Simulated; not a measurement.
# GdPbPd, PBE: a self-consistent calculation at fixed positions

Program: an electronic-structure code (development build), plane waves with its own PAW datasets. The cell is a known structure type with other elements put in, at an estimated volume. It was generated, and needn't be a real material.

## Input

Lengths are in Å, energies in eV and positions fractional. Keys for the starting density, mixing and convergence are left out.

```yaml
crystal:
  lattice:
    - [0.0, 3.30314, 3.30314]
    - [3.30314, 0.0, 3.30314]
    - [3.30314, 3.30314, 0.0]
  atoms:
    - { symbol: Gd, position: [0.5, 0.5, 0.5] }
    - { symbol: Pb, position: [0.0, 0.0, 0.0] }
    - { symbol: Pd, position: [0.25, 0.25, 0.25] }
kpoints:
  mp_grid: { grid: [5, 5, 5], shift: [0.0, 0.0, 0.0] }
magnetization:
  spin_polarized: false
scf:
  occupations: { method: fermi_dirac }
  lower_state_search: "off"
hamiltonian:
  pseudopotentials: { kind: paw }
  xc: pbe
basis:
  ecutwfc: 420
```

## Result

- Free energy: -28206.2254 eV per cell, -9402.0751 eV per atom (its zero depends on the PAW datasets)
- Energy extrapolated to zero smearing: -28205.8013 eV per cell
- Valence electrons: 50
- k-points at the start of the run: 10
- Spin: not polarised

Electrons near each atom are the smooth valence density's integral over a sphere (radii in Å: Gd 1.40, Pb 1.40, Pd 1.40). The spheres may overlap, only waves up to 11 Å⁻¹ are summed, and the values aren't ionic charges.

| Atom | Electrons |
|---|---|
| Gd 1 | 15.93 |
| Pb 2 | 12.20 |
| Pd 3 | 17.45 |

Long-wave Fourier components of the smooth valence density, as the integral over the cell of the density times exp(-iG·r), in electrons:

| h k l | d, Å | Re | Im |
|---|---|---|---|
| 0 0 1 | 3.814 | -3.25 | -13.7 |
| 0 1 0 | 3.814 | -3.25 | -13.7 |
| 1 0 0 | 3.814 | -3.25 | -13.7 |
| 1 1 1 | 3.814 | -3.25 | 13.7 |
| 0 1 1 | 3.303 | 7.06 | 0.00 |
| 1 0 1 | 3.303 | 7.06 | 0.00 |
| 1 1 0 | 3.303 | 7.06 | 0.00 |
| 0 1 -1 | 2.336 | 22.7 | 0.00 |
| 1 0 -1 | 2.336 | 22.7 | 0.00 |
| 1 1 2 | 2.336 | 22.7 | 0.00 |
| 1 2 1 | 2.336 | 22.7 | 0.00 |
| 1 -1 0 | 2.336 | 22.7 | 0.00 |
| 2 1 1 | 2.336 | 22.7 | 0.00 |
| 0 1 2 | 1.992 | -2.38 | 7.26 |

This state isn't known to be the ground state. Spin polarisation was switched off, and a magnetic state may lie much lower.
